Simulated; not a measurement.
# Ga4Eu4N4, PBE: a self-consistent calculation at fixed positions

Program: an electronic-structure code (development build), plane waves with its own PAW datasets. The cell is a known structure type with other elements put in, then strained and with its atoms displaced. It was generated, and needn't be a real material.

## Input

Lengths are in Å, energies in eV and positions fractional. Keys for the starting density, mixing and convergence are left out.

```yaml
crystal:
  lattice:
    - [7.429064, 0.043712, -0.202596]
    - [0.021856, 3.691605, 0.058008]
    - [-0.214456, 0.122807, 7.773267]
  atoms:
    - { symbol: Ga, position: [0.994348, 0.499352, 0.083976] }
    - { symbol: Ga, position: [0.494188, 0.4939, 0.072587] }
    - { symbol: Ga, position: [0.26032, 0.020357, 0.917599] }
    - { symbol: Ga, position: [0.747079, 0.006154, 0.9158] }
    - { symbol: Eu, position: [0.994085, 0.535675, 0.640059], spin: 7.0 }
    - { symbol: Eu, position: [0.489012, 0.492479, 0.65151], spin: 7.0 }
    - { symbol: Eu, position: [0.238953, 0.996193, 0.344733], spin: 7.0 }
    - { symbol: Eu, position: [0.758081, 0.986903, 0.347465], spin: 7.0 }
    - { symbol: "N", position: [0.997793, 0.490667, 0.316307] }
    - { symbol: "N", position: [0.508684, 0.507678, 0.341818] }
    - { symbol: "N", position: [0.243545, 0.02724, 0.665069] }
    - { symbol: "N", position: [0.730858, 0.988969, 0.677836] }
kpoints:
  mp_grid: { grid: [3, 5, 3], shift: [0.0, 0.0, 0.5] }
magnetization:
  spin_polarized: true
scf:
  occupations: { method: fermi_dirac }
hamiltonian:
  pseudopotentials: { kind: paw }
  xc: pbe
basis:
  ecutwfc: 420
```

## Result

- Free energy: -51742.7962 eV per cell, -4311.8997 eV per atom (its zero depends on the PAW datasets)
- Energy extrapolated to zero smearing: -51742.6063 eV per cell
- Valence electrons: 140
- k-points at the start of the run: 23
- Spin: collinear
- Total spin moment of the cell: about 26.8 μB

Electrons near each atom are the smooth valence density's integral over a sphere (radii in Å: Ga 1.40, Eu 1.40, N 1.02). The spheres may overlap, only waves up to 11 Å⁻¹ are summed, and the values aren't ionic charges. The spin moments are the program's own, from other spheres that don't overlap.

| Atom | Electrons | Spin moment, μB |
|---|---|---|
| Ga 1 | 12.38 | 0.00 |
| Ga 2 | 12.00 | 0.00 |
| Ga 3 | 12.13 | 0.00 |
| Ga 4 | 12.27 | 0.00 |
| Eu 5 | 14.81 | 6.48 |
| Eu 6 | 14.86 | 6.34 |
| Eu 7 | 14.84 | 6.44 |
| Eu 8 | 14.82 | 6.46 |
| N 9 | 4.90 | -0.11 |
| N 10 | 4.71 | -0.14 |
| N 11 | 4.78 | -0.12 |
| N 12 | 4.82 | -0.11 |

Long-wave Fourier components of the smooth valence density, as its integral over the cell times exp(-iG·r), in electrons:

| h k l | d, Å | Re | Im |
|---|---|---|---|
| 0 0 1 | 7.762 | -2.62 | -0.22 |
| 1 0 0 | 7.420 | 0.44 | -0.15 |
| 1 0 -1 | 5.518 | -2.44 | 3.97 |
| 1 0 1 | 5.222 | -1.85 | -3.66 |
| 0 0 2 | 3.881 | -1.46 | 0.01 |
| 2 0 0 | 3.710 | 0.18 | 2.77 |
| 0 1 0 | 3.690 | 0.12 | 0.67 |
| 1 0 -2 | 3.519 | -0.20 | 0.75 |
| 2 0 -1 | 3.421 | 0.48 | -1.01 |
| 0 1 1 | 3.375 | 0.80 | -5.85 |
| 1 0 2 | 3.364 | -2.49 | -1.44 |
| 1 1 0 | 3.321 | -2.13 | 3.06 |
| 0 1 -1 | 3.292 | 0.01 | -1.10 |
| 1 -1 0 | 3.287 | 2.88 | -2.65 |

This state isn't known to be the ground state.
